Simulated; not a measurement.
# IrLa2In8, PBE: a self-consistent calculation at fixed positions

Program: an electronic-structure code (development build), plane waves with its own PAW datasets. The cell is strained, with displaced atoms. It was generated, and needn't be a real material.

## Input

Lengths are in Å, energies in eV and positions fractional. Keys for the starting density, mixing and convergence are left out.

```yaml
crystal:
  lattice:
    - [4.702366, 0.064968, -0.168676]
    - [0.064968, 4.578391, -0.088716]
    - [-0.441296, -0.232103, 12.224636]
  atoms:
    - { symbol: Ir, position: [0.001517, 0.978212, 0.498317] }
    - { symbol: La, position: [0.027575, 0.003181, 0.805059] }
    - { symbol: La, position: [0.007914, 0.046806, 0.210292] }
    - { symbol: In, position: [0.523088, 0.994686, 0.003604] }
    - { symbol: In, position: [0.976768, 0.493705, 0.996071] }
    - { symbol: In, position: [0.018586, 0.498407, 0.618385] }
    - { symbol: In, position: [0.47672, 0.990645, 0.59806] }
    - { symbol: In, position: [0.971324, 0.531155, 0.387418] }
    - { symbol: In, position: [0.498489, 0.017358, 0.370425] }
    - { symbol: In, position: [0.473916, 0.538091, 0.820314] }
    - { symbol: In, position: [0.551357, 0.50099, 0.205809] }
kpoints:
  mp_grid: { grid: [4, 4, 2], shift: [0.0, 0.5, 0.5] }
magnetization:
  spin_polarized: false
scf:
  occupations: { method: fermi_dirac, width: 0.0281 }
  lower_state_search: "off"
hamiltonian:
  pseudopotentials: { kind: paw }
  xc: pbe
basis:
  ecutwfc: 420
```

## Result

- Free energy: -69220.6250 eV per cell, -6292.7841 eV per atom (its zero depends on the PAW datasets)
- Energy extrapolated to zero smearing: -69220.6181 eV per cell
- Valence electrons: 143
- k-points at the start of the run: 16
- Spin: not polarised

Electrons near each atom are the smooth valence density's integral over a sphere (radii in Å: Ir 1.40, La 1.40, In 1.40). The spheres may overlap, only waves up to 11 Å⁻¹ are summed, and the values aren't ionic charges.

| Atom | Electrons |
|---|---|
| Ir 1 | 16.23 |
| La 2 | 8.32 |
| La 3 | 8.38 |
| In 4 | 11.48 |
| In 5 | 11.49 |
| In 6 | 11.61 |
| In 7 | 11.65 |
| In 8 | 11.79 |
| In 9 | 11.66 |
| In 10 | 11.54 |
| In 11 | 11.57 |

Long-wave Fourier components of the smooth valence density, as its integral over the cell times exp(-iG·r), in electrons:

| h k l | d, Å | Re | Im |
|---|---|---|---|
| 0 0 1 | 12.195 | -14.1 | -2.68 |
| 0 0 2 | 6.097 | 12.5 | 4.96 |
| 1 0 0 | 4.692 | 7.84 | 1.85 |
| 0 1 0 | 4.575 | 7.14 | 3.42 |
| 1 0 -1 | 4.487 | -24.1 | 1.34 |
| 0 1 -1 | 4.336 | -12.6 | -0.94 |
| 1 0 1 | 4.278 | -8.06 | 5.39 |
| 0 1 1 | 4.232 | -19.5 | -3.96 |
| 0 0 3 | 4.065 | 1.14 | 7.46 |
| 1 0 -2 | 3.853 | 16.3 | 2.92 |
| 0 1 -2 | 3.726 | 19.2 | 3.10 |
| 1 0 2 | 3.597 | 14.7 | 0.46 |
| 0 1 2 | 3.596 | 13.8 | 1.22 |
| 1 1 0 | 3.319 | -13.1 | -4.80 |

This state isn't known to be the ground state.
